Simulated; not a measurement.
# CoAlF4, a composed functional: a self-consistent calculation at fixed positions

Program: an electronic-structure code (development build), plane waves with its own PAW datasets. The cell is a known structure type with other elements put in, at an estimated volume. It was generated, and needn't be a real material.

## Input

Lengths are in Å, energies in eV and positions fractional. Keys for the starting density, mixing and convergence are left out.

```yaml
crystal:
  lattice:
    - [3.307136, 0.0, 0.0]
    - [0.0, 3.307136, 0.0]
    - [0.0, 0.0, 5.822242]
  atoms:
    - { symbol: Co, position: [0.0, 0.0, 0.0] }
    - { symbol: Al, position: [0.5, 0.5, 0.5] }
    - { symbol: F, position: [0.5, 0.0, 0.5] }
    - { symbol: F, position: [0.0, 0.5, 0.5] }
    - { symbol: F, position: [0.5, 0.5, 0.21] }
    - { symbol: F, position: [0.5, 0.5, 0.79] }
kpoints:
  mp_grid: { grid: [5, 5, 3], shift: [0.5, 0.5, 0.5] }
magnetization:
  spin_polarized: false
scf:
  occupations: { method: fermi_dirac, width: 0.0725 }
  lower_state_search: "off"
hamiltonian:
  pseudopotentials: { kind: paw }
  xc: { exchange: r2scan, correlation: pbe }
basis:
  ecutwfc: 500
```

## Result

- Free energy: -8911.1957 eV per cell, -1485.1993 eV per atom (its zero depends on the PAW datasets)
- Energy extrapolated to zero smearing: -8911.0742 eV per cell
- Valence electrons: 48
- k-points at the start of the run: 12
- Spin: not polarised

Electrons near each atom are the smooth valence density's integral over a sphere (radii in Å: Co 1.39, Al 1.40, F 0.96). The spheres may overlap, only waves up to 11 Å⁻¹ are summed, and the values aren't ionic charges.

| Atom | Electrons |
|---|---|
| Co 1 | 15.68 |
| Al 2 | 8.00 |
| F 3 | 6.99 |
| F 4 | 6.99 |
| F 5 | 6.83 |
| F 6 | 6.83 |

Long-wave Fourier components of the smooth valence density, as its integral over the cell times exp(-iG·r), in electrons:

| h k l | d, Å | Re | Im |
|---|---|---|---|
| 0 0 1 | 5.822 | 3.67 | 0.00 |
| 0 1 0 | 3.307 | 0.95 | 0.00 |
| 1 0 0 | 3.307 | 0.95 | 0.00 |
| 0 0 2 | 2.911 | 14.1 | 0.00 |
| 0 1 1 | 2.876 | 10.1 | 0.00 |
| 0 1 -1 | 2.876 | 10.1 | 0.00 |
| 1 0 1 | 2.876 | 10.1 | 0.00 |
| 1 0 -1 | 2.876 | 10.1 | 0.00 |
| 1 1 0 | 2.338 | 11.0 | 0.00 |
| 1 -1 0 | 2.338 | 11.0 | 0.00 |
| 0 1 2 | 2.185 | 18.2 | 0.00 |
| 0 1 -2 | 2.185 | 18.2 | 0.00 |
| 1 0 2 | 2.185 | 18.2 | 0.00 |
| 1 0 -2 | 2.185 | 18.2 | 0.00 |

A later search on this cell and these settings reached a state 22 meV per atom lower, so the state above isn't the ground state.
